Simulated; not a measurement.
# YRu2Ge2, PBE0: a self-consistent calculation at fixed positions

Program: an electronic-structure code (development build), plane waves with its own PAW datasets. The cell is strained, with displaced atoms. It was generated, and needn't be a real material.

## Input

Lengths are in Å, energies in eV and positions fractional. Keys for the starting density, mixing and convergence are left out.

```yaml
crystal:
  lattice:
    - [0.008373, 4.086779, 0.124076]
    - [4.147548, 0.008373, 0.074631]
    - [1.99108, 1.903134, -4.914664]
  atoms:
    - { symbol: "Y", position: [0.982794, 0.938437, 0.028406] }
    - { symbol: Ru, position: [0.705856, 0.27673, 0.486039] }
    - { symbol: Ru, position: [0.261834, 0.783926, 0.515711] }
    - { symbol: Ge, position: [0.385998, 0.38519, 0.231568] }
    - { symbol: Ge, position: [0.595021, 0.618786, 0.750209] }
kpoints:
  mp_grid: { grid: [3, 3, 2], shift: [0, 0, 0] }
magnetization:
  spin_polarized: false
scf:
  occupations: { method: fermi_dirac }
hamiltonian:
  pseudopotentials: { kind: paw }
  xc: pbe0
basis:
  ecutwfc: 420
```

## Result

The hybrid ran on the mesh above. Its free energy and density were then corrected to a 5×5×4 mesh, by adding the change that a PBE run showed between the two meshes.

- Free energy: -24204.2466 eV per cell, -4840.8493 eV per atom (its zero depends on the PAW datasets)
- Valence electrons: 71
- k-points at the start of the run: 10
- Spin: not polarised

Electrons near each atom are the smooth valence density's integral over a sphere (radii in Å: Y 1.40, Ru 1.40, Ge 1.40). The spheres may overlap, only waves up to 11 Å⁻¹ are summed, and the values aren't ionic charges.

| Atom | Electrons |
|---|---|
| Y 1 | 8.84 |
| Ru 2 | 15.59 |
| Ru 3 | 15.61 |
| Ge 4 | 13.72 |
| Ge 5 | 13.81 |

Long-wave Fourier components of the smooth valence density, as its integral over the cell times exp(-iG·r), in electrons:

| h k l | d, Å | Re | Im |
|---|---|---|---|
| 0 0 1 | 5.005 | -17.2 | -1.21 |
| 0 1 0 | 3.879 | -9.62 | 2.69 |
| 1 0 0 | 3.860 | -14.8 | -0.74 |
| 0 1 1 | 3.783 | -11.7 | 1.25 |
| 1 0 1 | 3.704 | -1.45 | -1.51 |
| 1 1 1 | 2.912 | 5.59 | 5.29 |
| 1 -1 0 | 2.905 | 5.87 | -5.42 |
| 1 0 -1 | 2.661 | 15.8 | 1.44 |
| 0 1 -1 | 2.645 | 16.1 | 1.35 |
| 1 1 0 | 2.594 | 23.3 | 0.69 |
| 0 1 2 | 2.556 | 19.1 | 0.61 |
| 1 -1 -1 | 2.531 | 22.0 | 4.37 |
| 1 0 2 | 2.512 | 10.4 | 0.61 |
| 0 0 2 | 2.502 | 2.18 | -3.58 |

This state isn't known to be the ground state.
